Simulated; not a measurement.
# Tl4C4, BLYP: a self-consistent calculation at fixed positions

Program: an electronic-structure code (development build), plane waves with its own PAW datasets. The cell is a slab in vacuum. It was generated, and needn't be a real material.

## Input

Lengths are in Å, energies in eV and positions fractional. Keys for the starting density, mixing and convergence are left out.

```yaml
crystal:
  lattice:
    - [3.748448, 0.0, 0.0]
    - [1.817545, 3.204082, 0.0]
    - [0.0, 0.0, 23.467202]
  atoms:
    - { symbol: Tl, position: [0.227595, 0.193542, 0.097387] }
    - { symbol: Tl, position: [0.569302, 0.600042, 0.220959] }
    - { symbol: Tl, position: [0.855778, 0.935466, 0.355895] }
    - { symbol: Tl, position: [0.142987, 0.247517, 0.472916] }
    - { symbol: C, position: [0.615555, 0.649755, 0.025078] }
    - { symbol: C, position: [0.893915, 0.95248, 0.155421] }
    - { symbol: C, position: [0.243641, 0.273274, 0.293029] }
    - { symbol: C, position: [0.521842, 0.626778, 0.426895] }
kpoints:
  mp_grid: { grid: [6, 6, 1], shift: [0.5, 0.0, 0.0] }
magnetization:
  spin_polarized: false
scf:
  occupations: { method: fermi_dirac }
  lower_state_search: "off"
hamiltonian:
  pseudopotentials: { kind: paw }
  xc: blyp
basis:
  ecutwfc: 420
```

## Result

- Free energy: -46876.1420 eV per cell, -5859.5177 eV per atom (its zero depends on the PAW datasets)
- Energy extrapolated to zero smearing: -46876.0352 eV per cell
- Valence electrons: 68
- k-points at the start of the run: 18
- Spin: not polarised

Electrons near each atom are the smooth valence density's integral over a sphere (radii in Å: Tl 1.40, C 1.06). The spheres may overlap, only waves up to 11 Å⁻¹ are summed, and the values aren't ionic charges.

| Atom | Electrons |
|---|---|
| Tl 1 | 11.29 |
| Tl 2 | 11.21 |
| Tl 3 | 11.24 |
| Tl 4 | 11.35 |
| C 5 | 3.02 |
| C 6 | 3.35 |
| C 7 | 3.26 |
| C 8 | 3.43 |

Long-wave Fourier components of the smooth valence density, as its integral over the cell times exp(-iG·r), in electrons:

| h k l | d, Å | Re | Im |
|---|---|---|---|
| 0 0 1 | 23.467 | -6.19 | -41.7 |
| 0 0 2 | 11.734 | 2.63 | 0.47 |
| 0 0 3 | 7.822 | -7.02 | -15.3 |
| 0 0 4 | 5.867 | -0.42 | 2.89 |
| 0 0 5 | 4.693 | -4.89 | -6.65 |
| 0 0 6 | 3.911 | 0.56 | 0.58 |
| 0 0 7 | 3.353 | -12.8 | -2.51 |
| 1 0 0 | 3.260 | 1.31 | -3.23 |
| 1 0 1 | 3.229 | -4.38 | 0.74 |
| 1 0 -1 | 3.229 | -7.92 | -1.87 |
| 1 1 0 | 3.211 | -6.50 | -9.56 |
| 0 1 0 | 3.204 | 2.33 | -5.05 |
| 1 1 1 | 3.181 | -3.15 | -2.98 |
| 1 1 -1 | 3.181 | 2.49 | -3.48 |

This state isn't known to be the ground state.
